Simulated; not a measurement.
# AuSn3O6, PBEsol: a self-consistent calculation at fixed positions

Program: an electronic-structure code (development build), plane waves with its own PAW datasets. The cell is a slab in vacuum. It was generated, and needn't be a real material.

## Input

Lengths are in Å, energies in eV and positions fractional. Keys for the starting density, mixing and convergence are left out.

```yaml
crystal:
  lattice:
    - [5.35638, 0.0, 0.0]
    - [0.023842, -3.704465, 0.0]
    - [0.0, 0.0, 23.16844898]
  atoms:
    - { symbol: Au, position: [0.02647, 0.720524, 0.53582772] }
    - { symbol: Sn, position: [0.510245, 0.008796, 0.6019681] }
    - { symbol: Sn, position: [0.557276, 0.437645, 0.47333364] }
    - { symbol: O, position: [0.353101, 0.931621, 0.50357348] }
    - { symbol: O, position: [0.714836, 0.540743, 0.57063757] }
    - { symbol: O, position: [0.735641, 0.408978, 0.3980319] }
    - { symbol: O, position: [0.277251, 0.43135, 0.40920234] }
    - { symbol: O, position: [0.828425, 0.960211, 0.48009394] }
    - { symbol: O, position: [0.263221, 0.507819, 0.59129327] }
    - { symbol: Sn, position: [0.998396, 0.924464, 0.39885318] }
kpoints:
  mp_grid: { grid: [4, 5, 1], shift: [0.0, 0.0, 0.0] }
magnetization:
  spin_polarized: false
scf:
  occupations: { method: fermi_dirac }
hamiltonian:
  pseudopotentials: { kind: paw }
  xc: pbesol
basis:
  ecutwfc: 420
```

## Result

- Free energy: -34213.9148 eV per cell, -3421.3915 eV per atom (its zero depends on the PAW datasets)
- Energy extrapolated to zero smearing: -34213.8697 eV per cell
- Valence electrons: 97
- k-points at the start of the run: 11
- Spin: not polarised

Electrons near each atom are the smooth valence density's integral over a sphere (radii in Å: Au 1.40, Sn 1.40, O 0.95). The spheres may overlap, only waves up to 11 Å⁻¹ are summed, and the values aren't ionic charges.

| Atom | Electrons |
|---|---|
| Au 1 | 18.45 |
| Sn 2 | 12.14 |
| Sn 3 | 12.34 |
| O 4 | 5.61 |
| O 5 | 5.63 |
| O 6 | 5.59 |
| O 7 | 5.51 |
| O 8 | 5.76 |
| O 9 | 5.61 |
| Sn 10 | 12.09 |

Long-wave Fourier components of the smooth valence density, as its integral over the cell times exp(-iG·r), in electrons:

| h k l | d, Å | Re | Im |
|---|---|---|---|
| 0 0 1 | 23.168 | -86.3 | 0.34 |
| 0 0 2 | 11.584 | 58.6 | -1.34 |
| 0 0 3 | 7.723 | -24.8 | 3.22 |
| 0 0 4 | 5.792 | -3.02 | -5.57 |
| 1 0 0 | 5.356 | 1.31 | 2.46 |
| 1 0 1 | 5.219 | 1.06 | -10.8 |
| 1 0 -1 | 5.219 | -4.16 | 5.98 |
| 1 0 2 | 4.862 | -2.26 | 13.8 |
| 1 0 -2 | 4.862 | 6.39 | -9.33 |
| 0 0 5 | 4.634 | 17.0 | 7.44 |
| 1 0 3 | 4.401 | 2.32 | -9.18 |
| 1 0 -3 | 4.401 | -7.13 | 5.04 |
| 1 0 4 | 3.933 | -1.94 | -1.65 |
| 1 0 -4 | 3.933 | 6.19 | 5.53 |

This state isn't known to be the ground state.
